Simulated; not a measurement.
# Ba2Fe4S6, PBE: a self-consistent calculation at fixed positions

Program: an electronic-structure code (development build), plane waves with its own PAW datasets. The cell is strained, with displaced atoms. It was generated, and needn't be a real material.

## Input

Lengths are in Å, energies in eV and positions fractional. Keys for the starting density, mixing and convergence are left out.

```yaml
crystal:
  lattice:
    - [4.411935, 5.482232, -0.078744]
    - [4.428403, -5.495125, 0.337086]
    - [-0.155473, 0.195924, -5.395898]
  atoms:
    - { symbol: Ba, position: [0.679711, 0.308168, 0.739864] }
    - { symbol: Ba, position: [0.349104, 0.707944, 0.238025] }
    - { symbol: Fe, position: [0.843411, 0.856476, 0.980776] }
    - { symbol: Fe, position: [0.160995, 0.16283, 0.509699] }
    - { symbol: Fe, position: [0.158762, 0.148071, 0.036186] }
    - { symbol: Fe, position: [0.839499, 0.830627, 0.498004] }
    - { symbol: S, position: [0.579067, 0.841487, 0.755376] }
    - { symbol: S, position: [0.441242, 0.196892, 0.27425] }
    - { symbol: S, position: [0.821434, 0.584246, 0.255177] }
    - { symbol: S, position: [0.139261, 0.378881, 0.764409] }
    - { symbol: S, position: [0.104731, 0.880445, 0.790608] }
    - { symbol: S, position: [0.894827, 0.128367, 0.272466] }
kpoints:
  mp_grid: { grid: [3, 3, 4], shift: [0.5, 0.5, 0.5] }
magnetization:
  spin_polarized: false
scf:
  occupations: { method: fermi_dirac }
  lower_state_search: "off"
hamiltonian:
  pseudopotentials: { kind: paw }
  xc: pbe
basis:
  ecutwfc: 420
```

## Result

- Free energy: -35242.9055 eV per cell, -2936.9088 eV per atom (its zero depends on the PAW datasets)
- Energy extrapolated to zero smearing: -35242.7183 eV per cell
- Valence electrons: 120
- k-points at the start of the run: 18
- Spin: not polarised

Electrons near each atom are the smooth valence density's integral over a sphere (radii in Å: Ba 1.40, Fe 1.40, S 1.32). The spheres may overlap, only waves up to 11 Å⁻¹ are summed, and the values aren't ionic charges.

| Atom | Electrons |
|---|---|
| Ba 1 | 7.34 |
| Ba 2 | 7.31 |
| Fe 3 | 16.08 |
| Fe 4 | 16.18 |
| Fe 5 | 16.06 |
| Fe 6 | 15.98 |
| S 7 | 5.42 |
| S 8 | 5.35 |
| S 9 | 5.41 |
| S 10 | 5.57 |
| S 11 | 5.59 |
| S 12 | 5.47 |

Long-wave Fourier components of the smooth valence density, as its integral over the cell times exp(-iG·r), in electrons:

| h k l | d, Å | Re | Im |
|---|---|---|---|
| 1 0 0 | 6.875 | 28.5 | 1.92 |
| 0 1 0 | 6.874 | 31.8 | -1.43 |
| 1 -1 0 | 5.478 | 49.6 | -0.05 |
| 0 0 1 | 5.378 | -0.14 | -0.85 |
| 0 1 -1 | 4.437 | 2.82 | 1.39 |
| 1 1 0 | 4.415 | -16.3 | -2.51 |
| 1 0 1 | 4.239 | -3.18 | -0.23 |
| 1 0 -1 | 4.233 | 5.47 | -3.02 |
| 0 1 1 | 4.059 | 2.24 | 2.34 |
| 1 -1 1 | 3.988 | -0.97 | -0.34 |
| 1 -1 -1 | 3.703 | 0.25 | 2.29 |
| 1 1 -1 | 3.513 | 7.92 | 1.07 |
| 2 0 0 | 3.438 | -21.2 | -0.31 |
| 0 2 0 | 3.437 | -27.3 | 1.73 |

This state isn't known to be the ground state.
